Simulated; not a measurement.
# Ru2F4, r2SCAN with spin-orbit coupling: a self-consistent calculation at fixed positions

Program: an electronic-structure code (development build), plane waves with its own PAW datasets. The cell is a known structure type with other elements put in, at an estimated volume. It was generated, and needn't be a real material.

## Input

Lengths are in Å, energies in eV and positions fractional. Keys for the starting density, mixing and convergence are left out.

```yaml
crystal:
  lattice:
    - [4.874141, 0.0, 0.0]
    - [0.0, 4.874141, 0.0]
    - [0.0, 0.0, 3.328175]
  atoms:
    - { symbol: Ru, position: [0.0, 0.0, 0.0], spin: 2, spin_axis: [1.0, 0.0, 0.0] }
    - { symbol: Ru, position: [0.5, 0.5, 0.5], spin: 2, spin_axis: [1.0, 0.0, 0.0] }
    - { symbol: F, position: [0.302, 0.302, 0.0] }
    - { symbol: F, position: [0.198, 0.802, 0.5] }
    - { symbol: F, position: [0.698, 0.698, 0.0] }
    - { symbol: F, position: [0.802, 0.198, 0.5] }
kpoints:
  mp_grid: { grid: [4, 4, 5], shift: [0.0, 0.0, 0.0] }
magnetization:
  noncollinear: true
  spin_orbit: true
scf:
  occupations: { method: fermi_dirac }
hamiltonian:
  pseudopotentials: { kind: paw_fr }
  xc: r2scan
basis:
  ecutwfc: 500
```

## Result

- Free energy: -15003.4096 eV per cell, -2500.5683 eV per atom (its zero depends on the PAW datasets)
- Energy extrapolated to zero smearing: -15003.4079 eV per cell
- Valence electrons: 60
- k-points at the start of the run: 27
- Spin: spinor wavefunctions
- Total spin moment of the cell: about (0.0, 0.0, 0.0) μB

Electrons near each atom are the smooth valence density's integral over a sphere (radii in Å: Ru 1.40, F 0.96). The spheres may overlap, only waves up to 11 Å⁻¹ are summed, and the values aren't ionic charges. The spin moments are the program's own, under a smooth weight round each atom that overlaps its neighbours', so an atom can show some of a neighbour's spin and they needn't add up to the total.

| Atom | Electrons | Spin moment (x, y, z), μB |
|---|---|---|
| Ru 1 | 14.91 | 0.00, 0.06, 0.00 |
| Ru 2 | 14.91 | 0.00, -0.06, 0.00 |
| F 3 | 6.74 | 0.00, 0.00, 0.00 |
| F 4 | 6.74 | 0.00, 0.00, 0.00 |
| F 5 | 6.74 | 0.00, 0.00, 0.00 |
| F 6 | 6.74 | 0.00, 0.00, 0.00 |

Long-wave Fourier components of the smooth valence density, as its integral over the cell times exp(-iG·r), in electrons:

| h k l | d, Å | Re | Im |
|---|---|---|---|
| 1 1 0 | 3.446 | 23.7 | 0.00 |
| 1 -1 0 | 3.446 | 23.7 | 0.00 |
| 0 1 1 | 2.748 | 11.1 | 0.00 |
| 0 1 -1 | 2.748 | 11.1 | 0.00 |
| 1 0 1 | 2.748 | 11.1 | 0.00 |
| 1 0 -1 | 2.748 | 11.1 | 0.00 |
| 0 2 0 | 2.437 | 0.48 | 0.00 |
| 2 0 0 | 2.437 | 0.48 | 0.00 |
| 1 1 1 | 2.394 | -16.8 | 0.00 |
| 1 1 -1 | 2.394 | -16.8 | 0.00 |
| 1 -1 1 | 2.394 | 16.8 | 0.00 |
| 1 -1 -1 | 2.394 | 16.8 | 0.00 |
| 1 2 0 | 2.180 | 9.96 | 0.00 |
| 1 -2 0 | 2.180 | -9.96 | 0.00 |

This state isn't known to be the ground state.
